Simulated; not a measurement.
# Lu4S8Mg2Se, r2SCAN: a self-consistent calculation at fixed positions

Program: an electronic-structure code (development build), plane waves with its own PAW datasets. The cell is a crystal's, with a point defect. It was generated, and needn't be a real material.

## Input

Lengths are in Å, energies in eV and positions fractional. Keys for the starting density, mixing and convergence are left out.

```yaml
crystal:
  lattice:
    - [-0.268386, 5.755299, 5.515934]
    - [5.538854, -0.207031, 5.454579]
    - [5.460022, 5.615112, -0.128199]
  atoms:
    - { symbol: Lu, position: [0.61162, 0.641298, 0.638367] }
    - { symbol: Lu, position: [0.134888, 0.600998, 0.606232] }
    - { symbol: Lu, position: [0.628655, 0.64078, 0.082533] }
    - { symbol: Lu, position: [0.597609, 0.161473, 0.576884] }
    - { symbol: S, position: [0.353832, 0.330406, 0.37821] }
    - { symbol: S, position: [0.406038, 0.846276, 0.869381] }
    - { symbol: S, position: [0.419864, 0.378936, 0.842941] }
    - { symbol: S, position: [0.899314, 0.409612, 0.818326] }
    - { symbol: S, position: [0.898191, 0.345605, 0.383593] }
    - { symbol: S, position: [0.84208, 0.896928, 0.880734] }
    - { symbol: S, position: [0.366898, 0.868974, 0.372147] }
    - { symbol: S, position: [0.88509, 0.838512, 0.368077] }
    - { symbol: Mg, position: [0.003802, 0.973017, 0.004826] }
    - { symbol: Mg, position: [0.313446, 0.260565, 0.20355] }
    - { symbol: Se, position: [0.163866, 0.196827, 0.978054] }
kpoints:
  mp_grid: { grid: [3, 3, 3], shift: [0.0, 0.5, 0.0] }
magnetization:
  spin_polarized: false
scf:
  occupations: { method: gaussian, width: 0.0645 }
  lower_state_search: "off"
hamiltonian:
  pseudopotentials: { kind: paw }
  xc: r2scan
total_charge: 1
basis:
  ecutwfc: 500
```

## Result

- Free energy: -75580.2477 eV per cell, -5038.6832 eV per atom (its zero depends on the PAW datasets)
- Energy extrapolated to zero smearing: -75580.2429 eV per cell
- Valence electrons: 183
- k-points at the start of the run: 14
- Spin: not polarised

Electrons near each atom are the smooth valence density's integral over a sphere (radii in Å: Lu 1.40, S 1.32, Mg 1.40, Se 1.40). The spheres may overlap, only waves up to 11 Å⁻¹ are summed, and the values aren't ionic charges.

| Atom | Electrons |
|---|---|
| Lu 1 | 22.86 |
| Lu 2 | 22.77 |
| Lu 3 | 22.71 |
| Lu 4 | 22.67 |
| S 5 | 5.63 |
| S 6 | 5.50 |
| S 7 | 5.47 |
| S 8 | 5.45 |
| S 9 | 5.17 |
| S 10 | 5.34 |
| S 11 | 5.27 |
| S 12 | 5.35 |
| Mg 13 | 9.09 |
| Mg 14 | 9.62 |
| Se 15 | 14.92 |

Long-wave Fourier components of the smooth valence density, as its integral over the cell times exp(-iG·r), in electrons:

| h k l | d, Å | Re | Im |
|---|---|---|---|
| 1 0 0 | 6.707 | -23.6 | 6.69 |
| 0 1 0 | 6.606 | -21.8 | 8.54 |
| 0 0 1 | 6.497 | -9.22 | 25.1 |
| 1 1 1 | 6.298 | -15.3 | -41.5 |
| 1 0 1 | 5.780 | 7.37 | -8.82 |
| 0 1 1 | 5.623 | 4.03 | -12.3 |
| 1 1 0 | 5.547 | -14.7 | -5.97 |
| 1 -1 0 | 4.160 | 29.6 | 1.26 |
| 0 1 -1 | 4.029 | 22.0 | 8.32 |
| 1 0 -1 | 4.019 | 19.5 | -3.27 |
| 2 1 1 | 3.976 | 0.12 | 1.88 |
| 1 1 2 | 3.913 | 8.56 | 1.34 |
| 1 2 1 | 3.883 | 2.36 | 15.2 |
| 1 -1 1 | 3.525 | 50.6 | -16.4 |

This state isn't known to be the ground state.
